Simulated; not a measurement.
# Fe2F4, r2SCAN: a self-consistent calculation at fixed positions

Program: an electronic-structure code (development build), plane waves with its own PAW datasets. The cell matches entry 9009074 of the Crystallography Open Database, at 1.017 times its volume per atom.

## Input

Lengths are in Å, energies in eV and positions fractional. Keys for the starting density, mixing and convergence are left out.

```yaml
crystal:
  lattice:
    - [4.722672, 0.0, 0.0]
    - [0.0, 4.722672, 0.0]
    - [0.0, 0.0, 3.327469]
  atoms:
    - { symbol: Fe, position: [0.0, 0.0, 0.0] }
    - { symbol: Fe, position: [0.5, 0.5, 0.5] }
    - { symbol: F, position: [0.3, 0.3, 0.0] }
    - { symbol: F, position: [0.2, 0.8, 0.5] }
    - { symbol: F, position: [0.7, 0.7, 0.0] }
    - { symbol: F, position: [0.8, 0.2, 0.5] }
kpoints:
  mp_grid: { grid: [4, 4, 5], shift: [0.0, 0.0, 0.5] }
magnetization:
  spin_polarized: true
  magnetic_field: 169.78
scf:
  occupations: { method: methfessel_paxton, width: 0.0318 }
hamiltonian:
  pseudopotentials: { kind: paw }
  xc: r2scan
basis:
  ecutwfc: 500
```

## Result

- Free energy: -12213.4186 eV per cell, -2035.5698 eV per atom (its zero depends on the PAW datasets)
- Energy extrapolated to zero smearing: -12213.4186 eV per cell
- Valence electrons: 60
- k-points at the start of the run: 42 (the crystal's symmetry wasn't imposed)
- Spin: collinear
- Total spin moment of the cell: about 8.0 μB

Electrons near each atom are the smooth valence density's integral over a sphere (radii in Å: Fe 1.40, F 0.96). The spheres may overlap, only waves up to 11 Å⁻¹ are summed, and the values aren't ionic charges. The spin moments are the program's own, from other spheres that don't overlap.

| Atom | Electrons | Spin moment, μB |
|---|---|---|
| Fe 1 | 15.30 | 3.44 |
| Fe 2 | 15.30 | 3.44 |
| F 3 | 6.76 | 0.10 |
| F 4 | 6.76 | 0.10 |
| F 5 | 6.76 | 0.10 |
| F 6 | 6.76 | 0.10 |

Long-wave Fourier components of the smooth valence density, as its integral over the cell times exp(-iG·r), in electrons:

| h k l | d, Å | Re | Im |
|---|---|---|---|
| 1 1 0 | 3.339 | 25.9 | 0.00 |
| 1 -1 0 | 3.339 | 25.9 | 0.00 |
| 0 1 1 | 2.720 | 15.0 | 0.00 |
| 0 1 -1 | 2.720 | 15.0 | 0.00 |
| 1 0 1 | 2.720 | 15.0 | 0.00 |
| 1 0 -1 | 2.720 | 15.0 | 0.00 |
| 0 2 0 | 2.361 | 4.38 | 0.00 |
| 2 0 0 | 2.361 | 4.38 | 0.00 |
| 1 1 1 | 2.357 | -16.8 | 0.00 |
| 1 1 -1 | 2.357 | -16.8 | 0.00 |
| 1 -1 1 | 2.357 | 16.8 | 0.00 |
| 1 -1 -1 | 2.357 | 16.8 | 0.00 |
| 1 2 0 | 2.112 | 9.70 | 0.00 |
| 1 -2 0 | 2.112 | -9.70 | 0.00 |

This state isn't known to be the ground state.
